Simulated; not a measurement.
# Mg3Cl2O2H6Sb2, a composed functional: a self-consistent calculation at fixed positions

Program: an electronic-structure code (development build), plane waves with its own PAW datasets. The cell is a stack of two films. It was generated, and needn't be a real material.

## Input

Lengths are in Å, energies in eV and positions fractional. Keys for the starting density, mixing and convergence are left out.

```yaml
crystal:
  lattice:
    - [3.849408, -0.000327, 0.002422]
    - [0.275165, 5.991272, 0.00234]
    - [0.006502, 0.003746, 10.347071]
  atoms:
    - { symbol: Mg, position: [0.092717, 0.741668, 0.051966] }
    - { symbol: Cl, position: [0.566531, 0.925057, 0.160439] }
    - { symbol: Cl, position: [0.793661, 0.37814, 0.402835] }
    - { symbol: O, position: [0.230245, 0.860701, 0.408138] }
    - { symbol: O, position: [0.130651, 0.463047, 0.158747] }
    - { symbol: H, position: [0.224301, 0.01754, 0.436086] }
    - { symbol: H, position: [0.226792, 0.837572, 0.32665] }
    - { symbol: H, position: [0.1633, 0.286832, 0.141668] }
    - { symbol: H, position: [0.143601, 0.476501, 0.245124] }
    - { symbol: Sb, position: [0.485295, 0.927411, 0.619964] }
    - { symbol: Sb, position: [0.985028, 0.483153, 0.844248] }
    - { symbol: H, position: [0.499191, 0.206853, 0.8359] }
    - { symbol: H, position: [0.013459, 0.19505, 0.62646] }
    - { symbol: Mg, position: [0.488051, 0.532992, 0.614954] }
    - { symbol: Mg, position: [0.004232, 0.854491, 0.844118] }
kpoints:
  mp_grid: { grid: [5, 3, 2], shift: [0.0, 0.5, 0.5] }
magnetization:
  spin_polarized: false
scf:
  occupations: { method: fermi_dirac, width: 0.0102 }
  lower_state_search: "off"
hamiltonian:
  pseudopotentials: { kind: paw }
  xc:
    exchange: { pbe: { weight: 1.0, kappa: 1.006, mu: 0.1707 } }
    correlation: { pbe: { weight: 1.0, beta: 0.0312 } }
basis:
  ecutwfc: 420
```

## Result

- Free energy: -22067.2430 eV per cell, -1471.1495 eV per atom (its zero depends on the PAW datasets)
- Energy extrapolated to zero smearing: -22067.2420 eV per cell
- Valence electrons: 92
- k-points at the start of the run: 15
- Spin: not polarised

Electrons near each atom are the smooth valence density's integral over a sphere (radii in Å: Mg 1.40, Cl 1.28, O 0.95, H 0.66, Sb 1.40). The spheres may overlap, only waves up to 11 Å⁻¹ are summed, and the values aren't ionic charges.

| Atom | Electrons |
|---|---|
| Mg 1 | 9.30 |
| Cl 2 | 6.24 |
| Cl 3 | 6.19 |
| O 4 | 6.10 |
| O 5 | 6.01 |
| H 6 | 1.01 |
| H 7 | 1.39 |
| H 8 | 0.79 |
| H 9 | 1.25 |
| Sb 10 | 13.14 |
| Sb 11 | 13.27 |
| H 12 | 0.49 |
| H 13 | 0.51 |
| Mg 14 | 8.97 |
| Mg 15 | 9.33 |

Long-wave Fourier components of the smooth valence density, as its integral over the cell times exp(-iG·r), in electrons:

| h k l | d, Å | Re | Im |
|---|---|---|---|
| 0 0 1 | 10.347 | 0.23 | 13.9 |
| 0 1 0 | 5.991 | -5.14 | 21.5 |
| 0 1 1 | 5.186 | -11.6 | 3.39 |
| 0 1 -1 | 5.183 | -2.63 | 7.91 |
| 0 0 2 | 5.173 | -1.02 | -5.76 |
| 0 1 2 | 3.917 | 8.33 | -0.90 |
| 0 1 -2 | 3.914 | -2.86 | 10.9 |
| 1 0 0 | 3.845 | 8.50 | -9.52 |
| 1 0 1 | 3.606 | 22.2 | -2.78 |
| 1 0 -1 | 3.603 | 30.4 | -1.93 |
| 0 0 3 | 3.449 | -9.69 | 1.23 |
| 1 1 0 | 3.306 | -4.42 | -0.02 |
| 1 -1 0 | 3.171 | -22.4 | -4.75 |
| 1 1 1 | 3.150 | -7.12 | 17.7 |

This state isn't known to be the ground state.
